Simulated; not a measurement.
# Sc4B, PBE: a self-consistent calculation at fixed positions

Program: an electronic-structure code (development build), plane waves with its own PAW datasets. The cell is a known structure type with other elements put in, then strained and with its atoms displaced. It was generated, and needn't be a real material.

## Input

Lengths are in Å, energies in eV and positions fractional. Keys for the starting density, mixing and convergence are left out.

```yaml
crystal:
  lattice:
    - [4.484437, 0.093091, -0.044449]
    - [0.093091, 4.482967, 0.028359]
    - [-0.044449, 0.028359, 4.45561]
  atoms:
    - { symbol: Sc, position: [0.025198, 0.501725, 0.506572] }
    - { symbol: Sc, position: [0.484621, 0.019762, 0.492882] }
    - { symbol: Sc, position: [0.463059, 0.518124, 9.8e-05] }
    - { symbol: Sc, position: [0.021035, 0.040635, 0.00381] }
    - { symbol: B, position: [0.516389, 0.535494, 0.494144] }
kpoints:
  mp_grid: { grid: [4, 4, 4], shift: [0.5, 0.5, 0.0] }
magnetization:
  spin_polarized: false
scf:
  occupations: { method: fermi_dirac }
  lower_state_search: "off"
hamiltonian:
  pseudopotentials: { kind: paw }
  xc: pbe
basis:
  ecutwfc: 420
```

## Result

- Free energy: -8698.0227 eV per cell, -1739.6045 eV per atom (its zero depends on the PAW datasets)
- Energy extrapolated to zero smearing: -8697.9094 eV per cell
- Valence electrons: 47
- k-points at the start of the run: 32
- Spin: not polarised

Electrons near each atom are the smooth valence density's integral over a sphere (radii in Å: Sc 1.40, B 1.15). The spheres may overlap, only waves up to 11 Å⁻¹ are summed, and the values aren't ionic charges.

| Atom | Electrons |
|---|---|
| Sc 1 | 9.88 |
| Sc 2 | 9.86 |
| Sc 3 | 9.88 |
| Sc 4 | 9.59 |
| B 5 | 3.07 |

Long-wave Fourier components of the smooth valence density, as its integral over the cell times exp(-iG·r), in electrons:

| h k l | d, Å | Re | Im |
|---|---|---|---|
| 1 0 0 | 4.481 | -2.26 | -4.97 |
| 0 1 0 | 4.480 | -2.58 | -1.59 |
| 0 0 1 | 4.455 | -2.33 | -0.32 |
| 1 1 0 | 3.236 | 1.06 | -0.96 |
| 1 0 -1 | 3.192 | 1.76 | -1.34 |
| 0 1 1 | 3.180 | 1.37 | -1.19 |
| 0 1 -1 | 3.138 | 1.48 | 0.10 |
| 1 0 1 | 3.128 | 1.73 | -0.38 |
| 1 -1 0 | 3.104 | 1.37 | 2.73 |
| 1 1 -1 | 2.624 | 20.7 | -2.01 |
| 1 1 1 | 2.612 | 20.5 | -2.30 |
| 1 -1 -1 | 2.575 | 20.3 | 2.93 |
| 1 -1 1 | 2.519 | 19.8 | 2.55 |
| 2 0 0 | 2.240 | 18.9 | 0.24 |

This state isn't known to be the ground state.
